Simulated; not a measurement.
# BaEr2NiO5, BLYP: a self-consistent calculation at fixed positions

Program: an electronic-structure code (development build), plane waves with its own PAW datasets. The cell is a known structure type with other elements put in, at an estimated volume. It was generated, and needn't be a real material.

## Input

Lengths are in Å, energies in eV and positions fractional. Keys for the starting density, mixing and convergence are left out.

```yaml
crystal:
  lattice:
    - [0.0, 5.753268, 0.0]
    - [3.772134, 0.0, 0.0]
    - [1.886067, 2.876634, -5.654118]
  atoms:
    - { symbol: Ba, position: [0.5, 0.5, 0.0] }
    - { symbol: Er, position: [0.2033, 0.7033, 0.5934] }
    - { symbol: Er, position: [0.7967, 0.2967, 0.4066] }
    - { symbol: Ni, position: [0.0, 0.0, 0.0] }
    - { symbol: O, position: [0.3898, 0.1499, 0.7002] }
    - { symbol: O, position: [0.91, 0.1499, 0.7002] }
    - { symbol: O, position: [0.6102, 0.8501, 0.2998] }
    - { symbol: O, position: [0.09, 0.8501, 0.2998] }
    - { symbol: O, position: [0.0, 0.5, 0.0] }
kpoints:
  mp_grid: { grid: [4, 5, 3], shift: [0.0, 0.0, 0.0] }
magnetization:
  spin_polarized: false
scf:
  occupations: { method: fermi_dirac }
  lower_state_search: "off"
hamiltonian:
  pseudopotentials: { kind: paw }
  xc: blyp
basis:
  ecutwfc: 420
```

## Result

- Free energy: -38890.9754 eV per cell, -4321.2195 eV per atom (its zero depends on the PAW datasets)
- Energy extrapolated to zero smearing: -38890.3898 eV per cell
- Valence electrons: 102
- k-points at the start of the run: 31
- Spin: not polarised

Electrons near each atom are the smooth valence density's integral over a sphere (radii in Å: Ba 1.40, Er 1.40, Ni 1.38, O 0.95). The spheres may overlap, only waves up to 11 Å⁻¹ are summed, and the values aren't ionic charges.

| Atom | Electrons |
|---|---|
| Ba 1 | 7.36 |
| Er 2 | 20.15 |
| Er 3 | 20.15 |
| Ni 4 | 18.00 |
| O 5 | 5.66 |
| O 6 | 5.66 |
| O 7 | 5.66 |
| O 8 | 5.66 |
| O 9 | 5.78 |

Long-wave Fourier components of the smooth valence density, as its integral over the cell times exp(-iG·r), in electrons:

| h k l | d, Å | Re | Im |
|---|---|---|---|
| 0 0 1 | 5.654 | -9.62 | 0.00 |
| 1 0 0 | 5.128 | 26.6 | 0.00 |
| 1 0 1 | 5.128 | 26.6 | 0.00 |
| 0 1 0 | 3.578 | 7.51 | 0.00 |
| 0 1 1 | 3.578 | 7.51 | 0.00 |
| 1 1 1 | 3.155 | -16.0 | 0.00 |
| 1 -1 0 | 3.155 | -16.0 | 0.00 |
| 1 0 2 | 3.153 | -9.57 | 0.00 |
| 1 0 -1 | 3.153 | -9.57 | 0.00 |
| 2 0 1 | 2.877 | 31.4 | 0.00 |
| 0 0 2 | 2.827 | 17.2 | 0.00 |
| 1 1 0 | 2.755 | 34.1 | 0.00 |
| 1 1 2 | 2.755 | 34.1 | 0.00 |
| 1 -1 1 | 2.755 | 34.1 | 0.00 |

This state isn't known to be the ground state.
